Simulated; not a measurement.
# BeFeIn3, a composed functional: a self-consistent calculation at fixed positions

Program: an electronic-structure code (development build), plane waves with its own PAW datasets. The cell is a known structure type with other elements put in, at an estimated volume. It was generated, and needn't be a real material.

## Input

Lengths are in Å, energies in eV and positions fractional. Keys for the starting density, mixing and convergence are left out.

```yaml
crystal:
  lattice:
    - [0.0, 4.391594, 0.0]
    - [4.391594, 0.0, 0.0]
    - [2.195797, 2.195797, -5.01553]
  atoms:
    - { symbol: Be, position: [0.0, 0.0, 0.0] }
    - { symbol: Fe, position: [0.6636, 0.6636, 0.6728] }
    - { symbol: In, position: [0.43307, 0.43307, 0.13386] }
    - { symbol: In, position: [0.75686, 0.25686, 0.48628] }
    - { symbol: In, position: [0.25686, 0.75686, 0.48628] }
kpoints:
  mp_grid: { grid: [3, 3, 2], shift: [0, 0, 0] }
magnetization:
  spin_polarized: false
scf:
  occupations: { method: gaussian, width: 0.0324 }
hamiltonian:
  pseudopotentials: { kind: paw }
  xc: { preset: r2scan0, exx: 0.148 }
basis:
  ecutwfc: 500
```

## Result

The hybrid ran on the mesh above. Its free energy and density were then corrected to a 5×5×4 mesh, by adding the change that an r2SCAN run showed between the two meshes.

- Free energy: -21406.1632 eV per cell, -4281.2326 eV per atom (its zero depends on the PAW datasets)
- Valence electrons: 57
- k-points at the start of the run: 8
- Spin: not polarised

Electrons near each atom are the smooth valence density's integral over a sphere (radii in Å: Be 1.31, Fe 1.40, In 1.40). The spheres may overlap, only waves up to 11 Å⁻¹ are summed, and the values aren't ionic charges.

| Atom | Electrons |
|---|---|
| Be 1 | 1.08 |
| Fe 2 | 16.26 |
| In 3 | 11.73 |
| In 4 | 11.75 |
| In 5 | 11.75 |

Long-wave Fourier components of the smooth valence density, as its integral over the cell times exp(-iG·r), in electrons:

| h k l | d, Å | Re | Im |
|---|---|---|---|
| 0 0 1 | 5.016 | -19.2 | 3.04 |
| 0 1 0 | 4.023 | -14.5 | 7.55 |
| 0 1 1 | 4.023 | -14.5 | -7.56 |
| 1 0 0 | 4.023 | -14.5 | 7.55 |
| 1 0 1 | 4.023 | -14.5 | -7.56 |
| 1 1 1 | 3.105 | 4.44 | 0.00 |
| 1 -1 0 | 3.105 | 4.40 | 0.00 |
| 0 1 2 | 2.660 | 8.85 | 5.85 |
| 0 1 -1 | 2.660 | 8.83 | -5.83 |
| 1 0 2 | 2.660 | 8.85 | 5.85 |
| 1 0 -1 | 2.660 | 8.83 | -5.83 |
| 1 1 0 | 2.640 | 13.0 | -5.49 |
| 1 1 2 | 2.640 | 13.0 | 5.52 |
| 1 -1 1 | 2.640 | 13.0 | 5.51 |

This state isn't known to be the ground state.
